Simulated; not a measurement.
# Ce4Zn8Mg4, r2SCAN: a self-consistent calculation at fixed positions

Program: an electronic-structure code (development build), plane waves with its own PAW datasets. The cell is a slab in vacuum. It was generated, and needn't be a real material.

## Input

Lengths are in Å, energies in eV and positions fractional. Keys for the starting density, mixing and convergence are left out.

```yaml
crystal:
  lattice:
    - [4.838697, 0.0, 0.0]
    - [2.363156, -4.186862, 0.0]
    - [0.0, 0.0, 31.67332715]
  atoms:
    - { symbol: Ce, position: [0.961173, 0.949576, 0.26836461] }
    - { symbol: Ce, position: [0.624533, 0.63034, 0.39221593] }
    - { symbol: Ce, position: [0.251719, 0.310678, 0.51719395] }
    - { symbol: Ce, position: [0.930638, 0.967417, 0.64070254] }
    - { symbol: Zn, position: [0.94474, 0.97261, 0.36089877] }
    - { symbol: Zn, position: [0.599823, 0.628057, 0.48483231] }
    - { symbol: Zn, position: [0.262786, 0.311325, 0.60739982] }
    - { symbol: Zn, position: [0.912926, 0.972613, 0.73163539] }
    - { symbol: Zn, position: [0.62997, 0.614025, 0.29938056] }
    - { symbol: Zn, position: [0.264716, 0.305193, 0.42049736] }
    - { symbol: Zn, position: [0.928621, 0.966018, 0.54671686] }
    - { symbol: Zn, position: [0.593955, 0.626787, 0.66905398] }
    - { symbol: Mg, position: [0.282601, 0.294982, 0.32850782] }
    - { symbol: Mg, position: [0.929415, 0.956993, 0.45696526] }
    - { symbol: Mg, position: [0.604765, 0.631363, 0.57513832] }
    - { symbol: Mg, position: [0.249283, 0.323559, 0.70037847] }
kpoints:
  mp_grid: { grid: [4, 4, 1], shift: [0.0, 0.0, 0.0] }
magnetization:
  spin_polarized: false
scf:
  occupations: { method: cold, width: 0.0123 }
  lower_state_search: standard
hamiltonian:
  pseudopotentials: { kind: paw }
  xc: r2scan
efield:
  axis: 3
  dipole_correction: true
  amplitude: -0.051
basis:
  ecutwfc: 500
```

## Result

- Free energy: -60670.4213 eV per cell, -3791.9013 eV per atom (its zero depends on the PAW datasets)
- Energy extrapolated to zero smearing: -60670.4210 eV per cell
- Valence electrons: 184
- k-points at the start of the run: 10
- Spin: not polarised

Electrons near each atom are the smooth valence density's integral over a sphere (radii in Å: Ce 1.40, Zn 1.40, Mg 1.40). The spheres may overlap, only waves up to 11 Å⁻¹ are summed, and the values aren't ionic charges.

| Atom | Electrons |
|---|---|
| Ce 1 | 9.27 |
| Ce 2 | 9.35 |
| Ce 3 | 9.37 |
| Ce 4 | 9.36 |
| Zn 5 | 11.32 |
| Zn 6 | 11.34 |
| Zn 7 | 11.33 |
| Zn 8 | 11.00 |
| Zn 9 | 11.34 |
| Zn 10 | 11.32 |
| Zn 11 | 11.35 |
| Zn 12 | 11.25 |
| Mg 13 | 8.93 |
| Mg 14 | 8.94 |
| Mg 15 | 8.94 |
| Mg 16 | 8.85 |

Long-wave Fourier components of the smooth valence density, as its integral over the cell times exp(-iG·r), in electrons:

| h k l | d, Å | Re | Im |
|---|---|---|---|
| 0 0 1 | 31.673 | -118 | -0.37 |
| 0 0 2 | 15.837 | 2.08 | -0.41 |
| 0 0 3 | 10.558 | 37.9 | 1.13 |
| 0 0 4 | 7.918 | -1.49 | -1.40 |
| 0 0 5 | 6.335 | -22.7 | 1.85 |
| 0 0 6 | 5.279 | 3.05 | -1.36 |
| 0 0 7 | 4.525 | 15.3 | -0.71 |
| 1 0 0 | 4.214 | 9.16 | 6.62 |
| 0 1 0 | 4.187 | 3.11 | 3.06 |
| 1 0 1 | 4.177 | 1.37 | 0.12 |
| 1 0 -1 | 4.177 | -4.41 | -3.44 |
| 1 1 0 | 4.165 | 6.64 | 4.69 |
| 0 1 1 | 4.151 | 6.13 | 0.82 |
| 0 1 -1 | 4.151 | -1.33 | -2.14 |

This state isn't known to be the ground state.
